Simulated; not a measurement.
# Cu8Ba2Br6, r2SCAN: a self-consistent calculation at fixed positions

Program: an electronic-structure code (development build), plane waves with its own PAW datasets. The cell is disordered. It was generated, and needn't be a real material.

## Input

Lengths are in Å, energies in eV and positions fractional. Keys for the starting density, mixing and convergence are left out.

```yaml
crystal:
  lattice:
    - [7.957536, 0.189468, 0.800805]
    - [0.353568, 6.520578, -1.3841]
    - [0.580361, 0.194012, 7.400997]
  atoms:
    - { symbol: Cu, position: [0.477104, 0.451033, 0.145732] }
    - { symbol: Cu, position: [0.003894, 0.921644, 0.210139] }
    - { symbol: Cu, position: [0.34449, 0.110362, 0.963486] }
    - { symbol: Cu, position: [0.14512, 0.360024, 0.804073] }
    - { symbol: Ba, position: [0.063896, 0.420826, 0.294019] }
    - { symbol: Ba, position: [0.006844, 0.871175, 0.751994] }
    - { symbol: Br, position: [0.625104, 0.884648, 0.998271] }
    - { symbol: Br, position: [0.377422, 0.534026, 0.579865] }
    - { symbol: Br, position: [0.632749, 0.843171, 0.638856] }
    - { symbol: Br, position: [0.707377, 0.189901, 0.232124] }
    - { symbol: Br, position: [0.604778, 0.521278, 0.800396] }
    - { symbol: Br, position: [0.464028, 0.13828, 0.532871] }
    - { symbol: Cu, position: [0.312515, 0.816463, 0.372847] }
    - { symbol: Cu, position: [0.791133, 0.195584, 0.569462] }
    - { symbol: Cu, position: [0.71738, 0.702751, 0.267245] }
    - { symbol: Cu, position: [0.292382, 0.702027, 0.975452] }
kpoints:
  mp_grid: { grid: [3, 3, 3], shift: [0.5, 0.5, 0.5] }
magnetization:
  spin_polarized: false
scf:
  occupations: { method: cold, width: 0.0127 }
  lower_state_search: "off"
hamiltonian:
  pseudopotentials: { kind: paw }
  xc: r2scan
basis:
  ecutwfc: 500
```

## Result

- Free energy: -81728.5835 eV per cell, -5108.0365 eV per atom (its zero depends on the PAW datasets)
- Energy extrapolated to zero smearing: -81728.5835 eV per cell
- Valence electrons: 214
- k-points at the start of the run: 14
- Spin: not polarised

Electrons near each atom are the smooth valence density's integral over a sphere (radii in Å: Cu 1.40, Ba 1.40, Br 1.40). The spheres may overlap, only waves up to 11 Å⁻¹ are summed, and the values aren't ionic charges.

| Atom | Electrons |
|---|---|
| Cu 1 | 18.15 |
| Cu 2 | 18.13 |
| Cu 3 | 18.11 |
| Cu 4 | 18.11 |
| Ba 5 | 7.31 |
| Ba 6 | 7.34 |
| Br 7 | 6.25 |
| Br 8 | 6.17 |
| Br 9 | 6.22 |
| Br 10 | 6.15 |
| Br 11 | 6.25 |
| Br 12 | 6.20 |
| Cu 13 | 18.10 |
| Cu 14 | 18.17 |
| Cu 15 | 18.11 |
| Cu 16 | 18.15 |

Long-wave Fourier components of the smooth valence density, as its integral over the cell times exp(-iG·r), in electrons:

| h k l | d, Å | Re | Im |
|---|---|---|---|
| 1 0 0 | 7.840 | -19.2 | -22.1 |
| 0 0 1 | 7.174 | 17.6 | -22.3 |
| 0 1 0 | 6.543 | 4.36 | 14.1 |
| 1 0 1 | 5.882 | 1.80 | -28.5 |
| 0 1 -1 | 5.370 | -42.8 | 9.73 |
| 1 1 0 | 5.261 | 24.3 | 1.05 |
| 1 0 -1 | 4.851 | -24.6 | -41.1 |
| 1 -1 0 | 4.816 | 9.48 | 12.9 |
| 1 -1 1 | 4.582 | 3.46 | -31.5 |
| 0 1 1 | 4.433 | 26.5 | 1.51 |
| 1 1 -1 | 4.293 | -8.51 | 29.2 |
| 1 1 1 | 4.193 | -15.1 | -17.3 |
| 2 0 0 | 3.920 | -23.5 | 11.8 |
| 2 0 1 | 3.756 | 20.9 | -13.4 |

This state isn't known to be the ground state.
